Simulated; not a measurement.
# Lu2Sn2Au2, PBE: a self-consistent calculation at fixed positions

Program: an electronic-structure code (development build), plane waves with its own PAW datasets. The cell is a known structure type with other elements put in, then strained and with its atoms displaced. It was generated, and needn't be a real material.

## Input

Lengths are in Å, energies in eV and positions fractional. Keys for the starting density, mixing and convergence are left out.

```yaml
crystal:
  lattice:
    - [2.364711, 4.014882, 0.022127]
    - [-2.324952, 3.991927, -0.019217]
    - [0.067487, 0.002742, 7.616086]
  atoms:
    - { symbol: Lu, position: [0.012701, 0.032857, 0.039979] }
    - { symbol: Lu, position: [0.979463, 0.02208, 0.542628] }
    - { symbol: Sn, position: [0.690155, 0.667324, 0.835097] }
    - { symbol: Sn, position: [0.381552, 0.315662, 0.278851] }
    - { symbol: Au, position: [0.625782, 0.788999, 0.201626] }
    - { symbol: Au, position: [0.336403, 0.290013, 0.701654] }
kpoints:
  mp_grid: { grid: [5, 5, 3], shift: [0.5, 0.0, 0.5] }
magnetization:
  spin_polarized: false
scf:
  occupations: { method: fermi_dirac, width: 0.0842 }
  lower_state_search: "off"
hamiltonian:
  pseudopotentials: { kind: paw }
  xc: pbe
basis:
  ecutwfc: 420
```

## Result

- Free energy: -67813.7640 eV per cell, -11302.2940 eV per atom (its zero depends on the PAW datasets)
- Energy extrapolated to zero smearing: -67813.7511 eV per cell
- Valence electrons: 116
- k-points at the start of the run: 38
- Spin: not polarised

Electrons near each atom are the smooth valence density's integral over a sphere (radii in Å: Lu 1.40, Sn 1.40, Au 1.40). The spheres may overlap, only waves up to 11 Å⁻¹ are summed, and the values aren't ionic charges.

| Atom | Electrons |
|---|---|
| Lu 1 | 22.90 |
| Lu 2 | 22.77 |
| Sn 3 | 12.38 |
| Sn 4 | 12.70 |
| Au 5 | 18.26 |
| Au 6 | 17.93 |

Long-wave Fourier components of the smooth valence density, as the integral over the cell of the density times exp(-iG·r), in electrons:

| h k l | d, Å | Re | Im |
|---|---|---|---|
| 0 0 1 | 7.615 | 4.28 | -1.16 |
| 1 0 0 | 4.064 | 10.6 | 1.41 |
| 0 1 0 | 4.029 | 29.8 | -7.29 |
| 1 1 0 | 4.003 | 6.66 | -1.17 |
| 0 0 2 | 3.808 | -3.19 | -23.1 |
| 1 0 1 | 3.609 | 4.28 | 14.7 |
| 0 1 -1 | 3.583 | -8.94 | 18.5 |
| 1 0 -1 | 3.562 | -6.30 | 1.63 |
| 1 1 1 | 3.544 | -5.55 | -14.6 |
| 1 1 -1 | 3.543 | -1.76 | -15.6 |
| 0 1 1 | 3.539 | 9.27 | 5.95 |
| 1 0 2 | 2.800 | 41.0 | -9.62 |
| 0 1 -2 | 2.788 | 38.8 | 18.9 |
| 1 1 2 | 2.760 | 47.6 | -21.0 |

This state isn't known to be the ground state.
